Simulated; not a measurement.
# GeSrP2O8, r2SCAN: a self-consistent calculation at fixed positions

Program: an electronic-structure code (development build), plane waves with its own PAW datasets. The cell is strained, with displaced atoms. It was generated, and needn't be a real material.

## Input

Lengths are in Å, energies in eV and positions fractional. Keys for the starting density, mixing and convergence are left out.

```yaml
crystal:
  lattice:
    - [3.857769, 2.610401, 0.018584]
    - [3.686633, -2.344895, 0.169108]
    - [0.324814, 0.235349, -7.32848]
  atoms:
    - { symbol: Ge, position: [0.017221, 0.004755, 0.998869] }
    - { symbol: Sr, position: [0.017874, 0.993547, 0.490356] }
    - { symbol: P, position: [0.368154, 0.381053, 0.79901] }
    - { symbol: P, position: [0.67864, 0.614003, 0.205797] }
    - { symbol: O, position: [0.248317, 0.253657, 0.948247] }
    - { symbol: O, position: [0.768395, 0.79084, 0.027767] }
    - { symbol: O, position: [0.316299, 0.323863, 0.597127] }
    - { symbol: O, position: [0.688425, 0.691128, 0.409697] }
    - { symbol: O, position: [0.724158, 0.240876, 0.812193] }
    - { symbol: O, position: [0.783786, 0.265357, 0.181178] }
    - { symbol: O, position: [0.26934, 0.730077, 0.163634] }
    - { symbol: O, position: [0.210377, 0.711229, 0.80583] }
kpoints:
  mp_grid: { grid: [4, 5, 3], shift: [0.0, 0.5, 0.5] }
magnetization:
  spin_polarized: false
scf:
  occupations: { method: fermi_dirac, width: 0.0242 }
  lower_state_search: "off"
hamiltonian:
  pseudopotentials: { kind: paw }
  xc: r2scan
basis:
  ecutwfc: 500
```

## Result

- Free energy: -13929.7233 eV per cell, -1160.8103 eV per atom (its zero depends on the PAW datasets)
- Energy extrapolated to zero smearing: -13929.7233 eV per cell
- Valence electrons: 82
- k-points at the start of the run: 31
- Spin: not polarised

Electrons near each atom are the smooth valence density's integral over a sphere (radii in Å: Ge 1.40, Sr 1.40, P 1.39, O 0.95). The spheres may overlap, only waves up to 11 Å⁻¹ are summed, and the values aren't ionic charges.

| Atom | Electrons |
|---|---|
| Ge 1 | 15.20 |
| Sr 2 | 8.01 |
| P 3 | 11.74 |
| P 4 | 9.00 |
| O 5 | 6.15 |
| O 6 | 5.94 |
| O 7 | 5.93 |
| O 8 | 5.89 |
| O 9 | 6.00 |
| O 10 | 6.21 |
| O 11 | 5.82 |
| O 12 | 6.30 |

Long-wave Fourier components of the smooth valence density, as the integral over the cell of the density times exp(-iG·r), in electrons:

| h k l | d, Å | Re | Im |
|---|---|---|---|
| 0 0 1 | 7.324 | 17.7 | 1.29 |
| 1 0 0 | 4.265 | 11.8 | -1.60 |
| 0 1 0 | 4.008 | 8.09 | -0.32 |
| 1 0 1 | 3.791 | 19.5 | -1.81 |
| 1 1 0 | 3.766 | 18.1 | 2.65 |
| 0 0 2 | 3.662 | 12.0 | 0.61 |
| 1 0 -1 | 3.588 | -2.85 | 0.27 |
| 0 1 -1 | 3.580 | -2.56 | 0.22 |
| 0 1 1 | 3.455 | 17.2 | -1.26 |
| 1 1 1 | 3.372 | -2.95 | 0.76 |
| 1 1 -1 | 3.328 | 20.2 | 1.56 |
| 1 0 2 | 2.869 | 10.2 | -0.94 |
| 0 1 -2 | 2.762 | 17.1 | 0.50 |
| 1 0 -2 | 2.695 | 15.4 | -1.71 |

This state isn't known to be the ground state.
